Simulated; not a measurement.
# Ga2SiMn3Ho3, r2SCAN: a self-consistent calculation at fixed positions

Program: an electronic-structure code (development build), plane waves with its own PAW datasets. The cell is strained, with displaced atoms. It was generated, and needn't be a real material.

## Input

Lengths are in Å, energies in eV and positions fractional. Keys for the starting density, mixing and convergence are left out.

```yaml
crystal:
  lattice:
    - [3.511176, 6.31438, 0.225465]
    - [-3.145259, 6.103118, 0.012891]
    - [0.129767, 0.084008, 4.359084]
  atoms:
    - { symbol: Ga, position: [0.345564, 0.319198, 0.994986] }
    - { symbol: Ga, position: [0.677106, 0.642024, 0.020562] }
    - { symbol: Si, position: [0.012642, 0.992089, 0.509831] }
    - { symbol: Mn, position: [0.232728, 0.761044, 0.995765] }
    - { symbol: Mn, position: [0.777887, 0.969115, 0.9992] }
    - { symbol: Mn, position: [0.996599, 0.229258, 0.995986] }
    - { symbol: Ho, position: [0.581155, 0.421429, 0.527289] }
    - { symbol: Ho, position: [0.433781, 0.013599, 0.47584] }
    - { symbol: Ho, position: [0.994847, 0.553643, 0.499659] }
kpoints:
  mp_grid: { grid: [3, 3, 4], shift: [0.5, 0.5, 0.0] }
magnetization:
  spin_polarized: false
scf:
  occupations: { method: gaussian, width: 0.0656 }
  lower_state_search: standard
hamiltonian:
  pseudopotentials: { kind: paw }
  xc: r2scan
basis:
  ecutwfc: 500
```

## Result

- Free energy: -53912.1178 eV per cell, -5990.2353 eV per atom (its zero depends on the PAW datasets)
- Energy extrapolated to zero smearing: -53912.0437 eV per cell
- Valence electrons: 138
- k-points at the start of the run: 19
- Spin: not polarised

Electrons near each atom are the smooth valence density's integral over a sphere (radii in Å: Ga 1.40, Si 1.40, Mn 1.40, Ho 1.40). The spheres may overlap, only waves up to 11 Å⁻¹ are summed, and the values aren't ionic charges.

| Atom | Electrons |
|---|---|
| Ga 1 | 12.20 |
| Ga 2 | 12.25 |
| Si 3 | 3.24 |
| Mn 4 | 14.28 |
| Mn 5 | 14.22 |
| Mn 6 | 14.31 |
| Ho 7 | 18.91 |
| Ho 8 | 18.92 |
| Ho 9 | 18.91 |

Long-wave Fourier components of the smooth valence density, as its integral over the cell times exp(-iG·r), in electrons:

| h k l | d, Å | Re | Im |
|---|---|---|---|
| 1 1 0 | 6.197 | -9.21 | -0.72 |
| 1 0 0 | 6.002 | -5.96 | 2.92 |
| 0 1 0 | 5.712 | -8.51 | -2.86 |
| 0 0 1 | 4.351 | 7.44 | 0.10 |
| 1 0 1 | 3.649 | 14.1 | -0.14 |
| 1 1 1 | 3.622 | 13.8 | 6.43 |
| 2 1 0 | 3.605 | -2.59 | 0.38 |
| 0 1 -1 | 3.521 | 11.6 | 7.74 |
| 1 1 -1 | 3.502 | 17.4 | -4.82 |
| 1 2 0 | 3.418 | -7.71 | 3.32 |
| 1 0 -1 | 3.409 | 14.8 | -1.39 |
| 0 1 1 | 3.404 | 15.9 | 0.56 |
| 1 -1 0 | 3.319 | -3.89 | -8.92 |
| 2 2 0 | 3.098 | 16.6 | -3.79 |

This state isn't known to be the ground state.
